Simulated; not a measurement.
# Rh3In3La3, PBE: a self-consistent calculation at fixed positions

Program: an electronic-structure code (development build), plane waves with its own PAW datasets. The cell is a known structure type with other elements put in, then strained and with its atoms displaced. It was generated, and needn't be a real material.

## Input

Lengths are in Å, energies in eV and positions fractional. Keys for the starting density, mixing and convergence are left out.

```yaml
crystal:
  lattice:
    - [4.077968, 6.501742, 0.008198]
    - [-4.150885, 6.543841, -0.229845]
    - [0.121215, -0.065163, 4.197962]
  atoms:
    - { symbol: Rh, position: [0.006081, 0.975211, 0.42528] }
    - { symbol: In, position: [0.746863, 0.268159, 0.922986] }
    - { symbol: In, position: [0.282598, 0.015279, 0.966141] }
    - { symbol: In, position: [0.011198, 0.75271, 0.017472] }
    - { symbol: La, position: [0.4009, 0.621071, 0.45807] }
    - { symbol: La, position: [0.607203, 0.984437, 0.481907] }
    - { symbol: La, position: [0.997542, 0.354685, 0.472994] }
    - { symbol: Rh, position: [0.362287, 0.303812, 0.971307] }
    - { symbol: Rh, position: [0.71576, 0.6353, 0.957718] }
kpoints:
  mp_grid: { grid: [3, 3, 4], shift: [0.5, 0.0, 0.5] }
magnetization:
  spin_polarized: false
scf:
  occupations: { method: gaussian, width: 0.2634 }
  lower_state_search: "off"
hamiltonian:
  pseudopotentials: { kind: paw }
  xc: pbe
basis:
  ecutwfc: 420
```

## Result

- Free energy: -54756.7720 eV per cell, -6084.0858 eV per atom (its zero depends on the PAW datasets)
- Energy extrapolated to zero smearing: -54756.6559 eV per cell
- Valence electrons: 123
- k-points at the start of the run: 18
- Spin: not polarised

Electrons near each atom are the smooth valence density's integral over a sphere (radii in Å: Rh 1.40, In 1.40, La 1.40). The spheres may overlap, only waves up to 11 Å⁻¹ are summed, and the values aren't ionic charges.

| Atom | Electrons |
|---|---|
| Rh 1 | 16.34 |
| In 2 | 11.57 |
| In 3 | 11.61 |
| In 4 | 11.66 |
| La 5 | 8.19 |
| La 6 | 8.25 |
| La 7 | 8.27 |
| Rh 8 | 16.17 |
| Rh 9 | 16.18 |

Long-wave Fourier components of the smooth valence density, as its integral over the cell times exp(-iG·r), in electrons:

| h k l | d, Å | Re | Im |
|---|---|---|---|
| 0 1 0 | 6.982 | 7.34 | -1.68 |
| 1 0 0 | 6.924 | 5.83 | 2.70 |
| 1 1 0 | 6.520 | 3.48 | -1.28 |
| 0 0 1 | 4.191 | 23.1 | 1.90 |
| 1 -1 0 | 4.109 | 18.9 | -18.9 |
| 1 2 0 | 3.857 | 13.0 | 3.23 |
| 2 1 0 | 3.828 | 24.5 | 3.40 |
| 0 1 -1 | 3.703 | -19.6 | 2.20 |
| 1 0 1 | 3.636 | -16.1 | -7.30 |
| 1 1 -1 | 3.578 | -19.5 | 6.83 |
| 1 0 -1 | 3.537 | -7.15 | 9.52 |
| 0 1 1 | 3.493 | -7.27 | -9.86 |
| 0 2 0 | 3.491 | -4.07 | 0.70 |
| 1 1 1 | 3.475 | -11.6 | -4.13 |

This state isn't known to be the ground state.
